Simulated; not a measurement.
# LuO6RuSr2, a composed functional: a self-consistent calculation at fixed positions

Program: an electronic-structure code (development build), plane waves with its own PAW datasets. The cell is a known structure type with other elements put in, at an estimated volume. It was generated, and needn't be a real material.

## Input

Lengths are in Å, energies in eV and positions fractional. Keys for the starting density, mixing and convergence are left out.

```yaml
crystal:
  lattice:
    - [0.0, 4.030352, 4.030352]
    - [4.030352, 0.0, 4.030352]
    - [4.030352, 4.030352, 0.0]
  atoms:
    - { symbol: Lu, position: [0.0, 0.0, 0.0] }
    - { symbol: O, position: [0.7369, 0.2631, 0.2631] }
    - { symbol: O, position: [0.2631, 0.7369, 0.2631] }
    - { symbol: O, position: [0.2631, 0.7369, 0.7369] }
    - { symbol: O, position: [0.7369, 0.2631, 0.7369] }
    - { symbol: O, position: [0.2631, 0.2631, 0.7369] }
    - { symbol: O, position: [0.7369, 0.7369, 0.2631] }
    - { symbol: Ru, position: [0.5, 0.5, 0.5] }
    - { symbol: Sr, position: [0.25, 0.25, 0.25] }
    - { symbol: Sr, position: [0.75, 0.75, 0.75] }
kpoints:
  mp_grid: { grid: [4, 4, 4], shift: [0.0, 0.0, 0.0] }
magnetization:
  spin_polarized: false
scf:
  occupations: { method: fermi_dirac }
  lower_state_search: "off"
hamiltonian:
  pseudopotentials: { kind: paw }
  xc: { exchange: r2scan, correlation: pbesol }
basis:
  ecutwfc: 500
```

## Result

- Free energy: -31208.4341 eV per cell, -3120.8434 eV per atom (its zero depends on the PAW datasets)
- Energy extrapolated to zero smearing: -31208.3238 eV per cell
- Valence electrons: 97
- k-points at the start of the run: 8
- Spin: not polarised

Electrons near each atom are the smooth valence density's integral over a sphere (radii in Å: Lu 1.40, O 0.95, Ru 1.40, Sr 1.40). The spheres may overlap, only waves up to 11 Å⁻¹ are summed, and the values aren't ionic charges.

| Atom | Electrons |
|---|---|
| Lu 1 | 23.50 |
| O 2 | 5.79 |
| O 3 | 5.79 |
| O 4 | 5.79 |
| O 5 | 5.79 |
| O 6 | 5.79 |
| O 7 | 5.79 |
| Ru 8 | 16.29 |
| Sr 9 | 7.97 |
| Sr 10 | 7.97 |

Long-wave Fourier components of the smooth valence density, as the integral over the cell of the density times exp(-iG·r), in electrons:

| h k l | d, Å | Re | Im |
|---|---|---|---|
| 0 0 1 | 4.654 | 5.73 | 0.00 |
| 0 1 0 | 4.654 | 5.73 | 0.00 |
| 1 0 0 | 4.654 | 5.73 | 0.00 |
| 1 1 1 | 4.654 | 5.73 | 0.00 |
| 0 1 1 | 4.030 | 29.7 | 0.00 |
| 1 0 1 | 4.030 | 29.7 | 0.00 |
| 1 1 0 | 4.030 | 29.7 | 0.00 |
| 0 1 -1 | 2.850 | 25.8 | 0.00 |
| 1 0 -1 | 2.850 | 25.8 | 0.00 |
| 1 1 2 | 2.850 | 25.8 | 0.00 |
| 1 2 1 | 2.850 | 25.8 | 0.00 |
| 1 -1 0 | 2.850 | 25.8 | 0.00 |
| 2 1 1 | 2.850 | 25.8 | 0.00 |
| 0 1 2 | 2.430 | 8.05 | 0.00 |

This state isn't known to be the ground state.
